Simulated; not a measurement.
# GaTiCo2, HSE06: a self-consistent calculation at fixed positions

Program: an electronic-structure code (development build), plane waves with its own PAW datasets. The cell is a known structure type with other elements put in, at an estimated volume. It was generated, and needn't be a real material.

## Input

Lengths are in Å, energies in eV and positions fractional. Keys for the starting density, mixing and convergence are left out.

```yaml
crystal:
  lattice:
    - [0.0, 2.90168388, 2.90168388]
    - [2.90168388, 0.0, 2.90168388]
    - [2.90168388, 2.90168388, 0.0]
  atoms:
    - { symbol: Ga, position: [0.0, 0.0, 0.0] }
    - { symbol: Ti, position: [0.5, 0.5, 0.5], spin: 1.0 }
    - { symbol: Co, position: [0.25, 0.25, 0.25], spin: 3.0 }
    - { symbol: Co, position: [0.75, 0.75, 0.75], spin: 3.0 }
kpoints:
  mp_grid: { grid: [5, 5, 5], shift: [0, 0, 0] }
magnetization:
  spin_polarized: true
scf:
  occupations: { method: fermi_dirac }
hamiltonian:
  pseudopotentials: { kind: paw }
  xc: hse06
basis:
  ecutwfc: 420
```

## Result

- Free energy: -16532.6564 eV per cell, -4133.1641 eV per atom (its zero depends on the PAW datasets)
- Energy extrapolated to zero smearing: -16532.6309 eV per cell
- Valence electrons: 59
- k-points at the start of the run: 10
- Spin: collinear
- Total spin moment of the cell: about 1.3 μB

Electrons near each atom are the smooth valence density's integral over a sphere (radii in Å: Ga 1.40, Ti 1.40, Co 1.39). The spheres may overlap, only waves up to 11 Å⁻¹ are summed, and the values aren't ionic charges. The spin moments are the program's own, from other spheres that don't overlap.

| Atom | Electrons | Spin moment, μB |
|---|---|---|
| Ga 1 | 12.46 | -0.04 |
| Ti 2 | 11.11 | -0.69 |
| Co 3 | 16.91 | 1.31 |
| Co 4 | 16.91 | 1.31 |

Long-wave Fourier components of the smooth valence density, as its integral over the cell times exp(-iG·r), in electrons:

| h k l | d, Å | Re | Im |
|---|---|---|---|
| 0 0 1 | 3.351 | 1.77 | 0.00 |
| 0 1 0 | 3.351 | 1.77 | 0.00 |
| 1 0 0 | 3.351 | 1.77 | 0.00 |
| 1 1 1 | 3.351 | 1.77 | 0.00 |
| 0 1 1 | 2.902 | -8.87 | 0.00 |
| 1 0 1 | 2.902 | -8.87 | 0.00 |
| 1 1 0 | 2.902 | -8.87 | 0.00 |
| 0 1 -1 | 2.052 | 31.5 | 0.00 |
| 1 0 -1 | 2.052 | 31.5 | 0.00 |
| 1 1 2 | 2.052 | 31.5 | 0.00 |
| 1 -1 0 | 2.052 | 31.5 | 0.00 |
| 1 2 1 | 2.052 | 31.5 | 0.00 |
| 2 1 1 | 2.052 | 31.5 | 0.00 |
| 0 1 2 | 1.750 | 2.29 | 0.00 |

This state isn't known to be the ground state.
